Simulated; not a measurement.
# GaY, r2SCAN: a self-consistent calculation at fixed positions

Program: an electronic-structure code (development build), plane waves with its own PAW datasets. The cell is a known structure type with other elements put in, at an estimated volume. It was generated, and needn't be a real material.

## Input

Lengths are in Å, energies in eV and positions fractional. Keys for the starting density, mixing and convergence are left out.

```yaml
crystal:
  lattice:
    - [0.0, 2.856055, 2.856055]
    - [2.856055, 0.0, 2.856055]
    - [2.856055, 2.856055, 0.0]
  atoms:
    - { symbol: Ga, position: [0.0, 0.0, 0.0] }
    - { symbol: "Y", position: [0.5, 0.5, 0.5] }
kpoints:
  mp_grid: { grid: [6, 6, 6], shift: [0.0, 0.0, 0.0] }
magnetization:
  spin_polarized: false
scf:
  occupations: { method: fermi_dirac, width: 0.0171 }
  lower_state_search: "off"
hamiltonian:
  pseudopotentials: { kind: paw }
  xc: r2scan
basis:
  ecutwfc: 500
```

## Result

- Free energy: -7650.5328 eV per cell, -3825.2664 eV per atom (its zero depends on the PAW datasets)
- Energy extrapolated to zero smearing: -7650.5300 eV per cell
- Valence electrons: 24
- k-points at the start of the run: 16
- Spin: not polarised

Electrons near each atom are the smooth valence density's integral over a sphere (radii in Å: Ga 1.40, Y 1.40). The spheres may overlap, only waves up to 11 Å⁻¹ are summed, and the values aren't ionic charges.

| Atom | Electrons |
|---|---|
| Ga 1 | 12.21 |
| Y 2 | 8.86 |

Long-wave Fourier components of the smooth valence density, as its integral over the cell times exp(-iG·r), in electrons:

| h k l | d, Å | Re | Im |
|---|---|---|---|
| 0 0 1 | 3.298 | 3.79 | 0.00 |
| 0 1 0 | 3.298 | 3.79 | 0.00 |
| 1 0 0 | 3.298 | 3.79 | 0.00 |
| 1 1 1 | 3.298 | 3.79 | 0.00 |
| 0 1 1 | 2.856 | 13.7 | 0.00 |
| 1 0 1 | 2.856 | 13.7 | 0.00 |
| 1 1 0 | 2.856 | 13.7 | 0.00 |
| 0 1 -1 | 2.019 | 9.90 | 0.00 |
| 1 0 -1 | 2.019 | 9.90 | 0.00 |
| 1 1 2 | 2.019 | 9.90 | 0.00 |
| 1 2 1 | 2.019 | 9.90 | 0.00 |
| 1 -1 0 | 2.019 | 9.90 | 0.00 |
| 2 1 1 | 2.019 | 9.90 | 0.00 |
| 0 1 2 | 1.722 | 4.06 | 0.00 |

This state isn't known to be the ground state.
